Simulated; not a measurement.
# In2Os2O6, a composed functional: a self-consistent calculation at fixed positions

Program: an electronic-structure code (development build), plane waves with its own PAW datasets. The cell is a known structure type with other elements put in, at an estimated volume. It was generated, and needn't be a real material.

## Input

Lengths are in Å, energies in eV and positions fractional. Keys for the starting density, mixing and convergence are left out.

```yaml
crystal:
  lattice:
    - [3.38418645, 0.0, 0.0]
    - [-1.69209322, 2.93079519, 0.0]
    - [0.0, 0.0, 12.38427168]
  atoms:
    - { symbol: In, position: [0.0, 0.0, 0.0] }
    - { symbol: In, position: [0.0, 0.0, 0.5] }
    - { symbol: Os, position: [0.66667, 0.33333, 0.25] }
    - { symbol: Os, position: [0.33333, 0.66667, 0.75] }
    - { symbol: O, position: [0.66667, 0.33333, 0.085] }
    - { symbol: O, position: [0.33333, 0.66667, 0.585] }
    - { symbol: O, position: [0.66667, 0.33333, 0.415] }
    - { symbol: O, position: [0.33333, 0.66667, 0.915] }
    - { symbol: O, position: [0.0, 0.0, 0.25] }
    - { symbol: O, position: [0.0, 0.0, 0.75] }
kpoints:
  mp_grid: { grid: [6, 6, 2], shift: [0.0, 0.0, 0.5] }
magnetization:
  spin_polarized: false
scf:
  occupations: { method: fermi_dirac }
  lower_state_search: "off"
hamiltonian:
  pseudopotentials: { kind: paw }
  xc: { exchange: { rpw86: 0.65, rpbe: 0.35 }, correlation: lyp }
basis:
  ecutwfc: 420
```

## Result

- Free energy: -37535.2419 eV per cell, -3753.5242 eV per atom (its zero depends on the PAW datasets)
- Energy extrapolated to zero smearing: -37535.1445 eV per cell
- Valence electrons: 94
- k-points at the start of the run: 7
- Spin: not polarised

Electrons near each atom are the smooth valence density's integral over a sphere (radii in Å: In 1.40, Os 1.40, O 0.95). The spheres may overlap, only waves up to 11 Å⁻¹ are summed, and the values aren't ionic charges.

| Atom | Electrons |
|---|---|
| In 1 | 11.54 |
| In 2 | 11.54 |
| Os 3 | 15.25 |
| Os 4 | 15.25 |
| O 5 | 5.74 |
| O 6 | 5.74 |
| O 7 | 5.74 |
| O 8 | 5.74 |
| O 9 | 5.85 |
| O 10 | 5.85 |

Long-wave Fourier components of the smooth valence density, as its integral over the cell times exp(-iG·r), in electrons:

| h k l | d, Å | Re | Im |
|---|---|---|---|
| 0 0 2 | 6.192 | -5.48 | 0.00 |
| 0 0 4 | 3.096 | 33.0 | 0.00 |
| 1 0 0 | 2.931 | 5.82 | 0.00 |
| 1 -1 0 | 2.931 | 5.82 | 0.00 |
| 0 1 0 | 2.931 | 5.82 | 0.00 |
| 1 0 1 | 2.852 | 22.6 | 0.00 |
| 1 0 -1 | 2.852 | -22.6 | 0.00 |
| 1 -1 1 | 2.852 | -22.6 | 0.00 |
| 1 -1 -1 | 2.852 | 22.6 | 0.00 |
| 0 1 1 | 2.852 | -22.6 | 0.00 |
| 0 1 -1 | 2.852 | 22.6 | 0.00 |
| 1 0 2 | 2.649 | 9.22 | 0.00 |
| 1 0 -2 | 2.649 | 9.22 | 0.00 |
| 1 -1 2 | 2.649 | 9.22 | 0.00 |

This state isn't known to be the ground state.
